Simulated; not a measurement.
# SeBr2O2, PBE: a self-consistent calculation at fixed positions

Program: an electronic-structure code (development build), plane waves with its own PAW datasets. The cell is a known structure type with other elements put in, then strained and with its atoms displaced. It was generated, and needn't be a real material.

## Input

Lengths are in Å, energies in eV and positions fractional. Keys for the starting density, mixing and convergence are left out.

```yaml
crystal:
  lattice:
    - [-0.000484, 3.932382, 0.000596]
    - [3.933326, -0.000484, 0.003616]
    - [1.960746, 1.965014, -6.171373]
  atoms:
    - { symbol: Se, position: [0.079111, 0.015678, 0.002427] }
    - { symbol: Br, position: [0.345775, 0.335122, 0.323632] }
    - { symbol: Br, position: [0.598987, 0.681673, 0.690636] }
    - { symbol: O, position: [0.536126, 0.968597, 0.987218] }
    - { symbol: O, position: [0.025414, 0.518379, 0.001075] }
kpoints:
  mp_grid: { grid: [5, 5, 3], shift: [0.5, 0.5, 0.0] }
magnetization:
  spin_polarized: false
scf:
  occupations: { method: fermi_dirac }
  lower_state_search: "off"
hamiltonian:
  pseudopotentials: { kind: paw }
  xc: pbe
basis:
  ecutwfc: 420
```

## Result

- Free energy: -12162.6636 eV per cell, -2432.5327 eV per atom (its zero depends on the PAW datasets)
- Energy extrapolated to zero smearing: -12162.5486 eV per cell
- Valence electrons: 42
- k-points at the start of the run: 38
- Spin: not polarised

Electrons near each atom are the smooth valence density's integral over a sphere (radii in Å: Se 1.40, Br 1.40, O 0.95). The spheres may overlap, only waves up to 11 Å⁻¹ are summed, and the values aren't ionic charges.

| Atom | Electrons |
|---|---|
| Se 1 | 15.38 |
| Br 2 | 5.80 |
| Br 3 | 5.80 |
| O 4 | 5.59 |
| O 5 | 5.53 |

Long-wave Fourier components of the smooth valence density, as its integral over the cell times exp(-iG·r), in electrons:

| h k l | d, Å | Re | Im |
|---|---|---|---|
| 0 0 1 | 6.173 | 20.7 | 0.37 |
| 0 1 0 | 3.750 | 8.26 | 0.49 |
| 1 0 0 | 3.747 | 5.24 | -6.30 |
| 1 0 1 | 3.747 | 7.58 | -6.24 |
| 0 1 1 | 3.746 | 6.94 | 1.06 |
| 0 0 2 | 3.087 | 15.7 | 0.67 |
| 0 1 -1 | 2.846 | 15.2 | 0.07 |
| 1 0 -1 | 2.844 | 13.8 | -3.05 |
| 1 0 2 | 2.843 | 13.8 | -5.16 |
| 0 1 2 | 2.841 | 14.8 | 0.00 |
| 1 -1 0 | 2.781 | 5.78 | -1.04 |
| 1 1 1 | 2.781 | 4.85 | -4.53 |
| 1 -1 1 | 2.537 | -1.12 | -2.82 |
| 1 1 0 | 2.537 | -0.79 | -4.31 |

This state isn't known to be the ground state.
